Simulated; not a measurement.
# Os2Si2Sm, PBE: a self-consistent calculation at fixed positions

Program: an electronic-structure code (development build), plane waves with its own PAW datasets. The cell is strained, with displaced atoms. It was generated, and needn't be a real material.

## Input

Lengths are in Å, energies in eV and positions fractional. Keys for the starting density, mixing and convergence are left out.

```yaml
crystal:
  lattice:
    - [-0.000369, 4.122082, 0.017164]
    - [4.131844, -0.000369, -0.007735]
    - [2.074884, 2.040561, -4.880649]
  atoms:
    - { symbol: Os, position: [0.769493, 0.257324, 0.500854] }
    - { symbol: Os, position: [0.286541, 0.786048, 0.489747] }
    - { symbol: Si, position: [0.374105, 0.376434, 0.255394] }
    - { symbol: Si, position: [0.626612, 0.631586, 0.775735] }
    - { symbol: Sm, position: [0.029821, 0.001918, 0.982201] }
kpoints:
  mp_grid: { grid: [5, 5, 4], shift: [0.0, 0.5, 0.0] }
magnetization:
  spin_polarized: false
scf:
  occupations: { method: fermi_dirac }
  lower_state_search: "off"
hamiltonian:
  pseudopotentials: { kind: paw }
  xc: pbe
basis:
  ecutwfc: 420
```

## Result

- Free energy: -32283.7989 eV per cell, -6456.7598 eV per atom (its zero depends on the PAW datasets)
- Energy extrapolated to zero smearing: -32283.4418 eV per cell
- Valence electrons: 56
- k-points at the start of the run: 51
- Spin: not polarised

Electrons near each atom are the smooth valence density's integral over a sphere (radii in Å: Os 1.40, Si 1.40, Sm 1.40). The spheres may overlap, only waves up to 11 Å⁻¹ are summed, and the values aren't ionic charges.

| Atom | Electrons |
|---|---|
| Os 1 | 15.10 |
| Os 2 | 15.11 |
| Si 3 | 4.30 |
| Si 4 | 3.97 |
| Sm 5 | 13.76 |

Long-wave Fourier components of the smooth valence density, as the integral over the cell of the density times exp(-iG·r), in electrons:

| h k l | d, Å | Re | Im |
|---|---|---|---|
| 0 0 1 | 4.885 | -13.1 | 0.57 |
| 0 1 1 | 3.811 | 6.52 | 1.56 |
| 1 0 0 | 3.809 | 6.65 | -1.77 |
| 0 1 0 | 3.800 | 10.0 | -0.34 |
| 1 0 1 | 3.787 | 8.18 | -0.58 |
| 1 -1 0 | 2.918 | -7.37 | -0.71 |
| 1 1 1 | 2.918 | -6.50 | 3.97 |
| 1 0 -1 | 2.566 | 9.10 | -2.33 |
| 0 1 2 | 2.562 | 8.15 | 1.34 |
| 0 1 -1 | 2.553 | 6.14 | -0.51 |
| 1 0 2 | 2.545 | 8.16 | 0.09 |
| 1 -1 -1 | 2.515 | 21.5 | -3.00 |
| 1 1 0 | 2.509 | 20.6 | -5.85 |
| 1 1 2 | 2.502 | 21.3 | -3.56 |

This state isn't known to be the ground state. Spin polarisation was switched off, and a magnetic state may lie much lower.
